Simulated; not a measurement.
# PClBa2, PBE: a self-consistent calculation at fixed positions

Program: an electronic-structure code (development build), plane waves with its own PAW datasets. The cell matches entry 1541841 of the Crystallography Open Database, at 1.011 times its volume per atom.

## Input

Lengths are in Å, energies in eV and positions fractional. Keys for the starting density, mixing and convergence are left out.

```yaml
crystal:
  lattice:
    - [2.323992, 4.025268, 0.0]
    - [-2.323992, 4.025268, 0.0]
    - [-2.323992, 1.341753, 7.597761]
  atoms:
    - { symbol: P, position: [0.5, 0.0, 0.5] }
    - { symbol: Cl, position: [0.0, 0.0, 0.0] }
    - { symbol: Ba, position: [0.245, 0.51, 0.735] }
    - { symbol: Ba, position: [0.755, 0.49, 0.265] }
kpoints:
  mp_grid: { grid: [5, 5, 3], shift: [0.0, 0.0, 0.0] }
magnetization:
  spin_polarized: false
scf:
  occupations: { method: fermi_dirac, width: 0.0619 }
  lower_state_search: "off"
hamiltonian:
  pseudopotentials: { kind: paw }
  xc: pbe
basis:
  ecutwfc: 420
```

## Result

- Free energy: -13741.0279 eV per cell, -3435.2570 eV per atom (its zero depends on the PAW datasets)
- Energy extrapolated to zero smearing: -13741.0279 eV per cell
- Valence electrons: 32
- k-points at the start of the run: 24
- Spin: not polarised

Electrons near each atom are the smooth valence density's integral over a sphere (radii in Å: P 1.39, Cl 1.28, Ba 1.40). The spheres may overlap, only waves up to 11 Å⁻¹ are summed, and the values aren't ionic charges.

| Atom | Electrons |
|---|---|
| P 1 | 4.39 |
| Cl 2 | 6.22 |
| Ba 3 | 7.36 |
| Ba 4 | 7.36 |

Long-wave Fourier components of the smooth valence density, as its integral over the cell times exp(-iG·r), in electrons:

| h k l | d, Å | Re | Im |
|---|---|---|---|
| 0 0 1 | 7.598 | 0.11 | 0.00 |
| 1 1 0 | 3.964 | 2.11 | 0.00 |
| 0 1 1 | 3.964 | 2.11 | 0.00 |
| 1 0 0 | 3.964 | 2.11 | 0.00 |
| 0 0 2 | 3.799 | -2.18 | 0.00 |
| 1 1 1 | 3.796 | -2.26 | 0.00 |
| 0 1 0 | 3.796 | -2.26 | 0.00 |
| 1 0 -1 | 3.796 | -2.26 | 0.00 |
| 0 1 2 | 3.288 | 14.2 | 0.00 |
| 1 1 -1 | 3.288 | 14.2 | 0.00 |
| 1 0 1 | 3.288 | 14.2 | 0.00 |
| 1 0 -2 | 3.017 | 2.79 | 0.00 |
| 1 1 2 | 3.017 | 2.79 | 0.00 |
| 0 1 -1 | 3.017 | 2.79 | 0.00 |

This state isn't known to be the ground state.
